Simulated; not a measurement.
# O3CrSb, r2SCAN with spin-orbit coupling: a self-consistent calculation at fixed positions

Program: an electronic-structure code (development build), plane waves with its own PAW datasets. The cell is a known structure type with other elements put in, then strained and with its atoms displaced. It was generated, and needn't be a real material.

## Input

Lengths are in Å, energies in eV and positions fractional. Keys for the starting density, mixing and convergence are left out.

```yaml
crystal:
  lattice:
    - [3.819076, 2.5e-05, 2.5e-05]
    - [2.5e-05, 3.818963, -5.9e-05]
    - [2.5e-05, -5.9e-05, 3.818957]
  atoms:
    - { symbol: O, position: [0.54028, 0.482933, 0.970654] }
    - { symbol: O, position: [0.984061, 0.514483, 0.477297] }
    - { symbol: O, position: [0.479291, 0.002585, 0.508494] }
    - { symbol: Cr, position: [0.49246, 0.459585, 0.466664], spin: 3, spin_axis: [1.0e-05, -2.0e-05, 1.0] }
    - { symbol: Sb, position: [0.96806, 0.015692, 0.014773] }
kpoints:
  mp_grid: { grid: [5, 5, 5], shift: [0.5, 0.5, 0.5] }
magnetization:
  noncollinear: true
  spin_orbit: true
scf:
  occupations: { method: gaussian, width: 0.0521 }
hamiltonian:
  pseudopotentials: { kind: paw_fr }
  xc: r2scan
basis:
  ecutwfc: 500
```

## Result

- Free energy: -11574.8283 eV per cell, -2314.9657 eV per atom (its zero depends on the PAW datasets)
- Energy extrapolated to zero smearing: -11574.8277 eV per cell
- Valence electrons: 47
- k-points at the start of the run: 125
- Spin: spinor wavefunctions
- Total spin moment of the cell: about (0.0, 0.0, 3.0) μB

Electrons near each atom are the smooth valence density's integral over a sphere (radii in Å: O 0.95, Cr 1.40, Sb 1.40). The spheres may overlap, only waves up to 11 Å⁻¹ are summed, and the values aren't ionic charges. The spin moments are the program's own, under a smooth weight round each atom that overlaps its neighbours', so an atom can show some of a neighbour's spin and they needn't add up to the total.

| Atom | Electrons | Spin moment (x, y, z), μB |
|---|---|---|
| O 1 | 5.74 | 0.00, 0.00, 0.32 |
| O 2 | 5.74 | 0.00, 0.00, 0.32 |
| O 3 | 5.77 | 0.00, 0.00, 0.38 |
| Cr 4 | 14.89 | 0.00, 0.00, 2.44 |
| Sb 5 | 12.60 | 0.00, 0.00, 0.08 |

Long-wave Fourier components of the smooth valence density, as its integral over the cell times exp(-iG·r), in electrons:

| h k l | d, Å | Re | Im |
|---|---|---|---|
| 1 0 0 | 3.819 | -5.38 | 2.65 |
| 0 1 0 | 3.819 | -5.04 | -3.84 |
| 0 0 1 | 3.819 | -5.23 | -2.67 |
| 1 1 0 | 2.700 | 12.0 | 2.26 |
| 1 0 1 | 2.700 | 12.3 | 2.66 |
| 0 1 -1 | 2.700 | 12.4 | -0.47 |
| 1 -1 0 | 2.700 | 11.8 | -2.37 |
| 1 0 -1 | 2.700 | 12.3 | 3.61 |
| 0 1 1 | 2.700 | 11.6 | 1.69 |
| 1 -1 1 | 2.205 | 9.18 | 2.17 |
| 1 1 -1 | 2.205 | 9.23 | -0.44 |
| 1 1 1 | 2.205 | 10.5 | -2.70 |
| 1 -1 -1 | 2.205 | 9.16 | 4.54 |
| 2 0 0 | 1.909 | 19.4 | 2.67 |

This state isn't known to be the ground state.
